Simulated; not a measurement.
# Sn2Br6, a composed functional: a self-consistent calculation at fixed positions

Program: an electronic-structure code (development build), plane waves with its own PAW datasets. The cell is a known structure type with other elements put in, then strained and with its atoms displaced. It was generated, and needn't be a real material.

## Input

Lengths are in Å, energies in eV and positions fractional. Keys for the starting density, mixing and convergence are left out.

```yaml
crystal:
  lattice:
    - [6.69091, -0.015449, -0.008906]
    - [3.358985, -5.848898, 0.017608]
    - [2.18139, 0.018755, -6.278585]
  atoms:
    - { symbol: Sn, position: [0.175533, 0.676787, 0.998296] }
    - { symbol: Sn, position: [0.79763, 0.342527, 0.013998] }
    - { symbol: Br, position: [0.243547, 0.017031, 0.74403] }
    - { symbol: Br, position: [0.765666, 0.017993, 0.232292] }
    - { symbol: Br, position: [0.933165, 0.65139, 0.762775] }
    - { symbol: Br, position: [0.393899, 0.682077, 0.266783] }
    - { symbol: Br, position: [0.063608, 0.356902, 0.213674] }
    - { symbol: Br, position: [0.588576, 0.32315, 0.770416] }
kpoints:
  mp_grid: { grid: [3, 3, 3], shift: [0.0, 0.0, 0.0] }
magnetization:
  spin_polarized: false
scf:
  occupations: { method: tetrahedron }
  lower_state_search: "off"
hamiltonian:
  pseudopotentials: { kind: paw }
  xc:
    exchange: { pbe: { weight: 1.0, kappa: 0.493, mu: 0.1212 } }
    correlation: pbe
basis:
  ecutwfc: 420
```

## Result

- Free energy: -28230.1140 eV per cell, -3528.7643 eV per atom (its zero depends on the PAW datasets)
- Valence electrons: 70
- k-points at the start of the run: 14
- Spin: not polarised

Electrons near each atom are the smooth valence density's integral over a sphere (radii in Å: Sn 1.40, Br 1.40). The spheres may overlap, only waves up to 11 Å⁻¹ are summed, and the values aren't ionic charges.

| Atom | Electrons |
|---|---|
| Sn 1 | 12.25 |
| Sn 2 | 12.25 |
| Br 3 | 6.02 |
| Br 4 | 6.13 |
| Br 5 | 6.05 |
| Br 6 | 6.05 |
| Br 7 | 6.10 |
| Br 8 | 6.10 |

Long-wave Fourier components of the smooth valence density, as its integral over the cell times exp(-iG·r), in electrons:

| h k l | d, Å | Re | Im |
|---|---|---|---|
| 0 0 1 | 6.276 | 26.1 | -0.69 |
| 0 1 0 | 5.841 | -11.9 | -0.20 |
| 1 1 0 | 5.573 | 14.9 | 0.69 |
| 1 0 0 | 5.541 | 10.4 | 0.21 |
| 1 0 1 | 4.931 | 10.8 | 1.01 |
| 1 1 1 | 4.928 | 11.5 | -0.80 |
| 0 1 -1 | 4.292 | -10.8 | -1.28 |
| 0 1 1 | 4.260 | -10.5 | -0.25 |
| 1 1 -1 | 3.676 | 11.3 | 2.86 |
| 1 0 -1 | 3.657 | 6.76 | 1.90 |
| 1 2 0 | 3.325 | -15.4 | 0.48 |
| 1 -1 0 | 3.305 | -19.3 | -2.57 |
| 2 1 1 | 3.290 | 15.1 | 0.94 |
| 1 -1 1 | 3.167 | 1.17 | -0.45 |

This state isn't known to be the ground state.
